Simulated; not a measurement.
# Na4KP2, a composed functional: a self-consistent calculation at fixed positions

Program: an electronic-structure code (development build), plane waves with its own PAW datasets. The cell is a known structure type with other elements put in, at an estimated volume, with no exact symmetry. It was generated, and needn't be a real material.

## Input

Lengths are in Å, energies in eV and positions fractional. Keys for the starting density, mixing and convergence are left out.

```yaml
crystal:
  lattice:
    - [4.97359682, -0.14644882, -0.09382462]
    - [-2.61362741, 4.57519437, 0.05502037]
    - [-0.07436468, -2.9854518, 8.78472219]
  atoms:
    - { symbol: Na, position: [0.18636, 0.410307, 0.62651] }
    - { symbol: Na, position: [0.805348, 0.605477, 0.388374] }
    - { symbol: K, position: [0.975765, 0.967084, 0.001509] }
    - { symbol: P, position: [0.113064, 0.184136, 0.275246] }
    - { symbol: P, position: [0.914738, 0.803049, 0.725256] }
    - { symbol: Na, position: [0.36735, 0.774039, 0.199714] }
    - { symbol: Na, position: [0.592753, 0.191805, 0.797447] }
kpoints:
  mp_grid: { grid: [4, 4, 2], shift: [0.5, 0.0, 0.0] }
magnetization:
  spin_polarized: false
scf:
  occupations: { method: fermi_dirac }
  lower_state_search: "off"
hamiltonian:
  pseudopotentials: { kind: paw }
  xc: { exchange: { rpw86: 0.12, b88: 0.88 }, correlation: pbesol }
basis:
  ecutwfc: 420
```

## Result

- Free energy: -9035.9703 eV per cell, -1290.8529 eV per atom (its zero depends on the PAW datasets)
- Energy extrapolated to zero smearing: -9035.9249 eV per cell
- Valence electrons: 55
- k-points at the start of the run: 16
- Spin: not polarised

Electrons near each atom are the smooth valence density's integral over a sphere (radii in Å: Na 1.40, K 1.40, P 1.39). The spheres may overlap, only waves up to 11 Å⁻¹ are summed, and the values aren't ionic charges.

| Atom | Electrons |
|---|---|
| Na 1 | 8.25 |
| Na 2 | 8.25 |
| K 3 | 8.19 |
| P 4 | 4.35 |
| P 5 | 4.37 |
| Na 6 | 8.26 |
| Na 7 | 8.28 |

Long-wave Fourier components of the smooth valence density, as its integral over the cell times exp(-iG·r), in electrons:

| h k l | d, Å | Re | Im |
|---|---|---|---|
| 0 0 1 | 8.786 | -0.70 | 0.55 |
| 0 1 -1 | 4.431 | 2.83 | 0.39 |
| 1 -1 0 | 4.419 | 3.43 | -1.06 |
| 0 0 2 | 4.393 | -11.4 | -0.43 |
| 0 1 0 | 4.258 | 0.32 | 2.43 |
| 1 -1 1 | 4.178 | 0.92 | -0.98 |
| 1 0 0 | 4.171 | 5.69 | -0.76 |
| 1 0 -1 | 4.077 | 1.44 | 0.45 |
| 1 -1 -1 | 3.751 | -2.00 | 0.94 |
| 0 1 -2 | 3.711 | -1.14 | 0.51 |
| 1 0 1 | 3.520 | -4.40 | -0.58 |
| 0 1 1 | 3.424 | 28.5 | 1.19 |
| 1 0 -2 | 3.356 | 28.1 | 4.36 |
| 1 -1 2 | 3.348 | 28.7 | 0.41 |

This state isn't known to be the ground state.
